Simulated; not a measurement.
# O6F2Be4B2, r2SCAN: a self-consistent calculation at fixed positions

Program: an electronic-structure code (development build), plane waves with its own PAW datasets. The cell is a crystal's, with a point defect. It was generated, and needn't be a real material. It carries a charge of -1 e.

## Input

Lengths are in Å, energies in eV and positions fractional. Keys for the starting density, mixing and convergence are left out.

```yaml
crystal:
  lattice:
    - [3.932088, 2.277863, -0.001231]
    - [3.927614, -2.270115, -0.000956]
    - [2.614717, 0.003091, -8.527188]
  atoms:
    - { symbol: O, position: [0.084397, 0.918637, 0.241181] }
    - { symbol: O, position: [0.911976, 0.066927, 0.74342] }
    - { symbol: F, position: [0.511518, 0.998404, 0.98823] }
    - { symbol: Be, position: [0.976923, 0.531384, 0.51221] }
    - { symbol: F, position: [0.449026, 0.936858, 0.178985] }
    - { symbol: Be, position: [0.073455, 0.57723, 0.319928] }
    - { symbol: Be, position: [0.551674, 0.075128, 0.825165] }
    - { symbol: Be, position: [0.918099, 0.42487, 0.688647] }
    - { symbol: B, position: [0.707463, 0.285836, 0.251333] }
    - { symbol: B, position: [0.231228, 0.745228, 0.746338] }
    - { symbol: O, position: [0.592427, 0.72812, 0.772257] }
    - { symbol: O, position: [0.269509, 0.418399, 0.740783] }
    - { symbol: O, position: [0.453146, 0.237317, 0.253218] }
    - { symbol: O, position: [0.743153, 0.554407, 0.24133] }
kpoints:
  mp_grid: { grid: [5, 5, 2], shift: [0.0, 0.0, 0.0] }
magnetization:
  spin_polarized: false
scf:
  occupations: { method: fermi_dirac }
  lower_state_search: "off"
hamiltonian:
  pseudopotentials: { kind: paw }
  xc: r2scan
total_charge: -1
basis:
  ecutwfc: 500
```

## Result

- Free energy: -5701.3553 eV per cell, -407.2397 eV per atom (its zero depends on the PAW datasets)
- Energy extrapolated to zero smearing: -5701.2509 eV per cell
- Valence electrons: 65
- k-points at the start of the run: 26
- Spin: not polarised

Electrons near each atom are the smooth valence density's integral over a sphere (radii in Å: O 0.95, F 0.96, Be 1.31, B 1.15). The spheres may overlap, only waves up to 11 Å⁻¹ are summed, and the values aren't ionic charges.

| Atom | Electrons |
|---|---|
| O 1 | 5.72 |
| O 2 | 5.97 |
| F 3 | 6.93 |
| Be 4 | 2.23 |
| F 5 | 6.81 |
| Be 6 | 3.65 |
| Be 7 | 6.01 |
| Be 8 | 4.26 |
| B 9 | 5.41 |
| B 10 | 3.98 |
| O 11 | 5.82 |
| O 12 | 5.96 |
| O 13 | 6.00 |
| O 14 | 5.96 |

Long-wave Fourier components of the smooth valence density, as the integral over the cell of the density times exp(-iG·r), in electrons:

| h k l | d, Å | Re | Im |
|---|---|---|---|
| 0 0 1 | 8.527 | 8.11 | -4.14 |
| 0 0 2 | 4.263 | -33.1 | -3.61 |
| 1 0 0 | 3.894 | -11.4 | 0.62 |
| 0 1 0 | 3.888 | 8.79 | 1.66 |
| 1 1 1 | 3.884 | -10.9 | -0.31 |
| 1 0 1 | 3.765 | -9.97 | 5.05 |
| 0 1 1 | 3.759 | 9.02 | -2.10 |
| 1 1 0 | 3.757 | -7.42 | -2.03 |
| 1 0 -1 | 3.354 | -10.9 | -4.22 |
| 0 1 -1 | 3.351 | 10.8 | 5.91 |
| 1 1 2 | 3.348 | -11.5 | 2.42 |
| 1 0 2 | 3.121 | -2.65 | 0.73 |
| 0 1 2 | 3.118 | 3.25 | -2.86 |
| 1 1 -1 | 3.117 | -3.06 | -4.18 |

This state isn't known to be the ground state.
